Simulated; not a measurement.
# CuCa7F16, r2SCAN +U: a self-consistent calculation at fixed positions

Program: an electronic-structure code (development build), plane waves with its own PAW datasets. The cell is a crystal's, with a point defect. It was generated, and needn't be a real material.

## Input

Lengths are in Å, energies in eV and positions fractional. Keys for the starting density, mixing and convergence are left out.

```yaml
crystal:
  lattice:
    - [0.0, 5.41283346, 5.41283346]
    - [5.41283346, 0.0, 5.41283346]
    - [5.41283346, 5.41283346, 0.0]
  atoms:
    - { symbol: Cu, position: [0.0, 0.0, 0.0] }
    - { symbol: Ca, position: [0.0, 0.0, 0.5] }
    - { symbol: Ca, position: [0.0, 0.5, 0.0] }
    - { symbol: Ca, position: [0.0, 0.5, 0.5] }
    - { symbol: Ca, position: [0.5, 0.0, 0.0] }
    - { symbol: Ca, position: [0.5, 0.0, 0.5] }
    - { symbol: Ca, position: [0.5, 0.5, 0.0] }
    - { symbol: Ca, position: [0.5, 0.5, 0.5] }
    - { symbol: F, position: [0.125, 0.125, 0.125] }
    - { symbol: F, position: [0.125, 0.125, 0.625] }
    - { symbol: F, position: [0.125, 0.625, 0.125] }
    - { symbol: F, position: [0.125, 0.625, 0.625] }
    - { symbol: F, position: [0.625, 0.125, 0.125] }
    - { symbol: F, position: [0.625, 0.125, 0.625] }
    - { symbol: F, position: [0.625, 0.625, 0.125] }
    - { symbol: F, position: [0.625, 0.625, 0.625] }
    - { symbol: F, position: [0.375, 0.375, 0.375] }
    - { symbol: F, position: [0.375, 0.375, 0.875] }
    - { symbol: F, position: [0.375, 0.875, 0.375] }
    - { symbol: F, position: [0.375, 0.875, 0.875] }
    - { symbol: F, position: [0.875, 0.375, 0.375] }
    - { symbol: F, position: [0.875, 0.375, 0.875] }
    - { symbol: F, position: [0.875, 0.875, 0.375] }
    - { symbol: F, position: [0.875, 0.875, 0.875] }
kpoints:
  mp_grid: { grid: [3, 3, 3], shift: [0.0, 0.0, 0.0] }
magnetization:
  spin_polarized: true
  initial_magnetization: 1.0
scf:
  occupations: { method: fermi_dirac }
hamiltonian:
  pseudopotentials: { kind: paw }
  xc: r2scan
  hubbard:
    projectors: all-electron-ortho-atomic
    sites: [{ species: Cu, l: d, u_eff: 2.85 }]
basis:
  ecutwfc: 500
```

## Result

- Free energy: -32385.3811 eV per cell, -1349.3909 eV per atom (its zero depends on the PAW datasets)
- Energy extrapolated to zero smearing: -32385.3809 eV per cell
- Valence electrons: 201
- k-points at the start of the run: 14 (the crystal's symmetry wasn't imposed)
- Spin: collinear

Electrons near each atom are the smooth valence density's integral over a sphere (radii in Å: Cu 1.40, Ca 1.40, F 0.96). The spheres may overlap, only waves up to 11 Å⁻¹ are summed, and the values aren't ionic charges. The spin moments are the program's own, from other spheres that don't overlap.

| Atom | Electrons | Spin moment, μB |
|---|---|---|
| Cu 1 | 17.58 | 0.87 |
| Ca 2 | 8.53 | 0.00 |
| Ca 3 | 8.53 | 0.00 |
| Ca 4 | 8.53 | 0.00 |
| Ca 5 | 8.53 | 0.00 |
| Ca 6 | 8.53 | 0.00 |
| Ca 7 | 8.53 | 0.00 |
| Ca 8 | 8.54 | 0.00 |
| F 9 | 6.75 | 0.00 |
| F 10 | 6.75 | 0.00 |
| F 11 | 6.74 | 0.05 |
| F 12 | 6.78 | 0.00 |
| F 13 | 6.75 | 0.00 |
| F 14 | 6.78 | 0.00 |
| F 15 | 6.78 | 0.00 |
| F 16 | 6.78 | 0.00 |
| F 17 | 6.78 | 0.00 |
| F 18 | 6.78 | 0.00 |
| F 19 | 6.78 | 0.00 |
| F 20 | 6.75 | 0.00 |
| F 21 | 6.78 | 0.00 |
| F 22 | 6.74 | 0.05 |
| F 23 | 6.75 | 0.00 |
| F 24 | 6.75 | 0.00 |

Eigenvalues of the Hubbard occupation matrices (spin up; spin down):

- Cu 1 3d: 0.99 0.99 0.99 0.99 0.99; 0.14 0.99 0.99 1.00 1.00

Long-wave Fourier components of the smooth valence density, as its integral over the cell times exp(-iG·r), in electrons:

| h k l | d, Å | Re | Im |
|---|---|---|---|
| 0 0 1 | 6.250 | 9.03 | 0.00 |
| 0 1 0 | 6.250 | 9.11 | 0.00 |
| 1 0 0 | 6.250 | 9.03 | 0.00 |
| 1 1 1 | 6.250 | 9.03 | 0.00 |
| 0 1 1 | 5.413 | 9.07 | 0.00 |
| 1 0 1 | 5.413 | 9.07 | 0.00 |
| 1 1 0 | 5.413 | 9.07 | 0.00 |
| 0 1 -1 | 3.828 | 8.93 | 0.00 |
| 1 0 -1 | 3.828 | 8.82 | 0.00 |
| 1 1 2 | 3.828 | 8.82 | 0.00 |
| 1 2 1 | 3.828 | 8.93 | 0.00 |
| 1 -1 0 | 3.828 | 8.93 | 0.00 |
| 2 1 1 | 3.828 | 8.81 | 0.00 |
| 0 1 2 | 3.264 | 8.72 | 0.00 |

This state isn't known to be the ground state.
